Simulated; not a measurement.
# Y4, HSE06: a self-consistent calculation at fixed positions

Program: an electronic-structure code (development build), plane waves with its own PAW datasets. The cell is strained, with displaced atoms. It was generated, and needn't be a real material.

## Input

Lengths are in Å, energies in eV and positions fractional. Keys for the starting density, mixing and convergence are left out.

```yaml
crystal:
  lattice:
    - [5.564551, 3.175988, -0.087385]
    - [-1.915601, 3.281211, -0.071296]
    - [1.811835, 3.091957, 5.787407]
  atoms:
    - { symbol: "Y", position: [0.006866, 0.347455, 0.258985] }
    - { symbol: "Y", position: [0.515168, 0.855715, 0.273748] }
    - { symbol: "Y", position: [0.432736, 0.183235, 0.724691] }
    - { symbol: "Y", position: [0.965999, 0.527081, 0.750443] }
kpoints:
  mp_grid: { grid: [2, 4, 2], shift: [0, 0, 0] }
magnetization:
  spin_polarized: false
scf:
  occupations: { method: fermi_dirac, width: 0.0671 }
hamiltonian:
  pseudopotentials: { kind: paw }
  xc: hse06
basis:
  ecutwfc: 420
```

## Result

The hybrid ran on the mesh above. Its free energy and density were then corrected to a 3×5×3 mesh, by adding the change that a PBE run showed between the two meshes.

- Free energy: -15403.6987 eV per cell, -3850.9247 eV per atom (its zero depends on the PAW datasets)
- Valence electrons: 44
- k-points at the start of the run: 12
- Spin: not polarised

Electrons near each atom are the smooth valence density's integral over a sphere (radii in Å: Y 1.40). The spheres may overlap, only waves up to 11 Å⁻¹ are summed, and the values aren't ionic charges.

| Atom | Electrons |
|---|---|
| Y 1 | 8.74 |
| Y 2 | 8.76 |
| Y 3 | 8.79 |
| Y 4 | 8.76 |

Long-wave Fourier components of the smooth valence density, as its integral over the cell times exp(-iG·r), in electrons:

| h k l | d, Å | Re | Im |
|---|---|---|---|
| 0 0 1 | 5.862 | -3.21 | 0.01 |
| 1 0 0 | 5.687 | 0.56 | -1.28 |
| 1 0 1 | 5.557 | 4.22 | 1.01 |
| 0 1 0 | 3.653 | -3.41 | -4.84 |
| 0 1 1 | 3.573 | 3.43 | -3.34 |
| 1 0 -1 | 3.377 | -0.08 | -0.04 |
| 1 0 2 | 3.296 | -1.67 | 1.34 |
| 1 -1 0 | 3.282 | -11.3 | 1.75 |
| 1 1 1 | 3.251 | -10.5 | -2.30 |
| 2 0 1 | 3.203 | -9.55 | -2.69 |
| 0 0 2 | 2.931 | -19.5 | 0.50 |
| 1 1 0 | 2.901 | -15.0 | -4.43 |
| 1 -1 1 | 2.887 | 15.4 | 0.65 |
| 2 0 0 | 2.843 | 17.1 | 4.24 |

This state isn't known to be the ground state.
